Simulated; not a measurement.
# Ba3In2Br2O5, a composed functional: a self-consistent calculation at fixed positions

Program: an electronic-structure code (development build), plane waves with its own PAW datasets. The cell is a slab in vacuum. It was generated, and needn't be a real material.

## Input

Lengths are in Å, energies in eV and positions fractional. Keys for the starting density, mixing and convergence are left out.

```yaml
crystal:
  lattice:
    - [12.791888, 0.0, 0.0]
    - [0.588692, 4.047237, 0.0]
    - [0.0, 0.0, 12.715359]
  atoms:
    - { symbol: Ba, position: [0.026828, 0.54465, 0.120211] }
    - { symbol: Ba, position: [0.313602, 0.37557, 0.064929] }
    - { symbol: Ba, position: [0.722217, 0.694814, 0.166737] }
    - { symbol: In, position: [0.875443, 0.133817, 0.313549] }
    - { symbol: In, position: [0.195848, 0.963435, 0.238004] }
    - { symbol: Br, position: [0.601945, 0.19593, 0.039281] }
    - { symbol: Br, position: [0.436844, 0.847666, 0.232777] }
    - { symbol: O, position: [0.848569, 0.725947, 0.318933] }
    - { symbol: O, position: [0.822157, 0.138773, 0.132782] }
    - { symbol: O, position: [0.227345, 0.437097, 0.2687] }
    - { symbol: O, position: [0.191366, 0.955615, 0.066417] }
    - { symbol: O, position: [0.03886, 0.110698, 0.296357] }
kpoints:
  mp_grid: { grid: [2, 5, 1], shift: [0.5, 0.5, 0.0] }
magnetization:
  spin_polarized: false
scf:
  occupations: { method: fermi_dirac, width: 0.0819 }
  lower_state_search: "off"
hamiltonian:
  pseudopotentials: { kind: paw }
  xc:
    exchange: { pbe: { weight: 1.0, kappa: 0.604, mu: 0.1037 } }
    correlation: { pbe: { weight: 1.0, beta: 0.089 } }
basis:
  ecutwfc: 420
```

## Result

- Free energy: -36652.1067 eV per cell, -3054.3422 eV per atom (its zero depends on the PAW datasets)
- Energy extrapolated to zero smearing: -36652.1060 eV per cell
- Valence electrons: 100
- k-points at the start of the run: 5
- Spin: not polarised

Electrons near each atom are the smooth valence density's integral over a sphere (radii in Å: Ba 1.40, In 1.40, Br 1.40, O 0.95). The spheres may overlap, only waves up to 11 Å⁻¹ are summed, and the values aren't ionic charges.

| Atom | Electrons |
|---|---|
| Ba 1 | 7.32 |
| Ba 2 | 7.40 |
| Ba 3 | 7.52 |
| In 4 | 12.00 |
| In 5 | 11.60 |
| Br 6 | 6.12 |
| Br 7 | 6.02 |
| O 8 | 5.72 |
| O 9 | 5.52 |
| O 10 | 5.54 |
| O 11 | 5.56 |
| O 12 | 5.55 |

Long-wave Fourier components of the smooth valence density, as its integral over the cell times exp(-iG·r), in electrons:

| h k l | d, Å | Re | Im |
|---|---|---|---|
| 0 0 1 | 12.715 | 27.6 | -74.3 |
| 1 0 0 | 12.659 | 20.0 | -5.12 |
| 1 0 1 | 8.971 | -9.03 | -26.9 |
| 1 0 -1 | 8.971 | -2.88 | 13.2 |
| 0 0 2 | 6.358 | -28.4 | -18.6 |
| 2 0 0 | 6.329 | -18.1 | 4.59 |
| 1 0 2 | 5.681 | -21.1 | 7.38 |
| 1 0 -2 | 5.681 | -9.19 | -4.70 |
| 2 0 1 | 5.666 | -1.34 | 4.01 |
| 2 0 -1 | 5.666 | -14.9 | -23.3 |
| 2 0 2 | 4.486 | -5.07 | 1.43 |
| 2 0 -2 | 4.486 | 15.8 | -15.9 |
| 0 0 3 | 4.239 | 9.53 | 5.80 |
| 3 0 0 | 4.220 | -15.6 | 10.2 |

This state isn't known to be the ground state.
